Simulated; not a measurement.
# Ni2Si6Y2, r2SCAN: a self-consistent calculation at fixed positions

Program: an electronic-structure code (development build), plane waves with its own PAW datasets. The cell is strained, with displaced atoms. It was generated, and needn't be a real material.

## Input

Lengths are in Å, energies in eV and positions fractional. Keys for the starting density, mixing and convergence are left out.

```yaml
crystal:
  lattice:
    - [-4.025864, 0.077683, 0.026923]
    - [0.076463, -3.988114, -0.113185]
    - [-0.108588, 2.294555, 10.500792]
  atoms:
    - { symbol: Ni, position: [0.558538, 0.613324, 0.236289] }
    - { symbol: Si, position: [0.979837, 0.575143, 0.139829] }
    - { symbol: "Y", position: [0.957913, 0.158117, 0.339279] }
    - { symbol: Si, position: [0.501754, 0.045158, 0.106673] }
    - { symbol: Si, position: [0.547056, 0.23413, 0.555571] }
    - { symbol: Ni, position: [0.472033, 0.373282, 0.795102] }
    - { symbol: Si, position: [0.461656, 0.717575, 0.456708] }
    - { symbol: "Y", position: [0.006455, 0.815779, 0.664377] }
    - { symbol: Si, position: [0.987747, 0.45561, 0.900509] }
    - { symbol: Si, position: [0.461804, 0.918427, 0.878052] }
kpoints:
  mp_grid: { grid: [5, 5, 2], shift: [0.5, 0.5, 0.5] }
magnetization:
  spin_polarized: false
scf:
  occupations: { method: fermi_dirac }
  lower_state_search: "off"
hamiltonian:
  pseudopotentials: { kind: paw }
  xc: r2scan
basis:
  ecutwfc: 500
```

## Result

- Free energy: -23249.1581 eV per cell, -2324.9158 eV per atom (its zero depends on the PAW datasets)
- Energy extrapolated to zero smearing: -23249.1205 eV per cell
- Valence electrons: 82
- k-points at the start of the run: 25
- Spin: not polarised

Electrons near each atom are the smooth valence density's integral over a sphere (radii in Å: Ni 1.38, Si 1.40, Y 1.40). The spheres may overlap, only waves up to 11 Å⁻¹ are summed, and the values aren't ionic charges.

| Atom | Electrons |
|---|---|
| Ni 1 | 18.36 |
| Si 2 | 3.87 |
| Y 3 | 8.99 |
| Si 4 | 3.33 |
| Si 5 | 3.75 |
| Ni 6 | 18.32 |
| Si 7 | 3.80 |
| Y 8 | 8.94 |
| Si 9 | 3.40 |
| Si 10 | 3.72 |

Long-wave Fourier components of the smooth valence density, as its integral over the cell times exp(-iG·r), in electrons:

| h k l | d, Å | Re | Im |
|---|---|---|---|
| 0 0 1 | 10.431 | -0.46 | -0.66 |
| 0 0 2 | 5.215 | -32.0 | 5.79 |
| 1 0 0 | 4.023 | -19.5 | 4.48 |
| 0 1 -1 | 3.952 | -18.5 | -2.89 |
| 0 1 0 | 3.870 | -15.9 | 0.30 |
| 1 0 1 | 3.769 | 0.91 | -1.75 |
| 1 0 -1 | 3.739 | -18.6 | -0.64 |
| 0 1 -2 | 3.543 | 1.94 | 1.91 |
| 0 0 3 | 3.477 | -7.79 | 4.79 |
| 0 1 1 | 3.373 | 4.73 | -1.11 |
| 1 0 2 | 3.204 | 18.8 | -8.69 |
| 1 0 -2 | 3.168 | 16.0 | 1.72 |
| 0 1 -3 | 2.966 | 28.9 | 9.05 |
| 1 -1 1 | 2.877 | 19.9 | -4.29 |

This state isn't known to be the ground state.
